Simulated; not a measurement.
# Y2O4Cu2, PBE: a self-consistent calculation at fixed positions

Program: an electronic-structure code (development build), plane waves with its own PAW datasets. The cell is a slab in vacuum. It was generated, and needn't be a real material.

## Input

Lengths are in Å, energies in eV and positions fractional. Keys for the starting density, mixing and convergence are left out.

```yaml
crystal:
  lattice:
    - [3.473994, 0.0, 0.0]
    - [1.654171, 3.015008, 0.0]
    - [0.0, 0.0, 25.33656455]
  atoms:
    - { symbol: "Y", position: [0.878658, 0.038166, 0.57561877] }
    - { symbol: "Y", position: [0.912262, 0.027254, 0.34928641] }
    - { symbol: O, position: [0.221938, 0.316621, 0.61521689] }
    - { symbol: O, position: [0.586145, 0.692242, 0.39607317] }
    - { symbol: O, position: [0.336509, 0.34307, 0.30972383] }
    - { symbol: O, position: [0.535648, 0.693005, 0.5318673] }
    - { symbol: Cu, position: [0.156729, 0.350419, 0.69027617] }
    - { symbol: Cu, position: [0.591854, 0.628821, 0.46826847] }
kpoints:
  mp_grid: { grid: [6, 6, 1], shift: [0.0, 0.5, 0.0] }
magnetization:
  spin_polarized: false
scf:
  occupations: { method: fermi_dirac }
hamiltonian:
  pseudopotentials: { kind: paw }
  xc: pbe
basis:
  ecutwfc: 420
efield:
  axis: 3
  dipole_correction: true
```

## Result

- Free energy: -23222.9419 eV per cell, -2902.8677 eV per atom (its zero depends on the PAW datasets)
- Energy extrapolated to zero smearing: -23222.8567 eV per cell
- Valence electrons: 84
- k-points at the start of the run: 18
- Spin: not polarised

Electrons near each atom are the smooth valence density's integral over a sphere (radii in Å: Y 1.40, O 0.95, Cu 1.40). The spheres may overlap, only waves up to 11 Å⁻¹ are summed, and the values aren't ionic charges.

| Atom | Electrons |
|---|---|
| Y 1 | 9.14 |
| Y 2 | 9.15 |
| O 3 | 5.75 |
| O 4 | 5.69 |
| O 5 | 5.64 |
| O 6 | 5.89 |
| Cu 7 | 18.21 |
| Cu 8 | 19.59 |

Long-wave Fourier components of the smooth valence density, as its integral over the cell times exp(-iG·r), in electrons:

| h k l | d, Å | Re | Im |
|---|---|---|---|
| 0 0 1 | 25.337 | -58.7 | 5.93 |
| 0 0 2 | 12.668 | 9.65 | -2.51 |
| 0 0 3 | 8.445 | 15.2 | -6.13 |
| 0 0 4 | 6.334 | -2.49 | 8.25 |
| 0 0 5 | 5.067 | -17.7 | -1.42 |
| 0 0 6 | 4.223 | 14.9 | -3.28 |
| 0 0 7 | 3.619 | 5.81 | -4.18 |
| 0 0 8 | 3.167 | -16.4 | 18.7 |
| 1 0 0 | 3.046 | -5.71 | -2.81 |
| 1 0 1 | 3.024 | 24.6 | 5.98 |
| 1 0 -1 | 3.024 | -3.31 | -18.5 |
| 0 1 0 | 3.015 | -15.8 | -2.88 |
| 0 1 1 | 2.994 | 24.2 | -13.4 |
| 0 1 -1 | 2.994 | -3.25 | -1.27 |

This state isn't known to be the ground state.
